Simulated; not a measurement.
# TmMg, a composed functional: a self-consistent calculation at fixed positions

Program: an electronic-structure code (development build), plane waves with its own PAW datasets. The cell is a known structure type with other elements put in, then strained and with its atoms displaced. It was generated, and needn't be a real material.

## Input

Lengths are in Å, energies in eV and positions fractional. Keys for the starting density, mixing and convergence are left out.

```yaml
crystal:
  lattice:
    - [3.791605, 0.000789, -0.020223]
    - [0.000789, 3.793549, 0.002379]
    - [-0.020223, 0.002379, 3.768235]
  atoms:
    - { symbol: Tm, position: [0.956539, 0.011072, 0.021132] }
    - { symbol: Mg, position: [0.486006, 0.623254, 0.493021] }
kpoints:
  mp_grid: { grid: [5, 5, 5], shift: [0.5, 0.5, 0.0] }
magnetization:
  spin_polarized: false
scf:
  occupations: { method: fermi_dirac, width: 0.0574 }
  lower_state_search: "off"
hamiltonian:
  pseudopotentials: { kind: paw }
  xc: { exchange: { pbe: 0.68, b88: 0.32 }, correlation: lyp }
basis:
  ecutwfc: 420
```

## Result

- Free energy: -14836.8641 eV per cell, -7418.4320 eV per atom (its zero depends on the PAW datasets)
- Energy extrapolated to zero smearing: -14836.7830 eV per cell
- Valence electrons: 33
- k-points at the start of the run: 63
- Spin: not polarised

Electrons near each atom are the smooth valence density's integral over a sphere (radii in Å: Tm 1.40, Mg 1.40). The spheres may overlap, only waves up to 11 Å⁻¹ are summed, and the values aren't ionic charges.

| Atom | Electrons |
|---|---|
| Tm 1 | 20.92 |
| Mg 2 | 9.01 |

Long-wave Fourier components of the smooth valence density, as its integral over the cell times exp(-iG·r), in electrons:

| h k l | d, Å | Re | Im |
|---|---|---|---|
| 0 1 0 | 3.793 | 12.1 | 4.31 |
| 1 0 0 | 3.791 | 9.22 | 4.10 |
| 0 0 1 | 3.768 | 9.67 | -2.69 |
| 1 0 -1 | 2.687 | 20.3 | 6.12 |
| 1 1 0 | 2.682 | 19.6 | -1.27 |
| 1 -1 0 | 2.681 | 18.3 | 10.1 |
| 0 1 1 | 2.675 | 19.4 | -7.44 |
| 0 1 -1 | 2.672 | 19.3 | -3.96 |
| 1 0 1 | 2.659 | 21.2 | 2.93 |
| 1 -1 -1 | 2.193 | 7.24 | 1.45 |
| 1 1 -1 | 2.192 | 7.58 | 8.24 |
| 1 1 1 | 2.178 | 7.87 | 4.50 |
| 1 -1 1 | 2.176 | 8.71 | -2.08 |
| 0 2 0 | 1.897 | 11.1 | -7.09 |

This state isn't known to be the ground state.
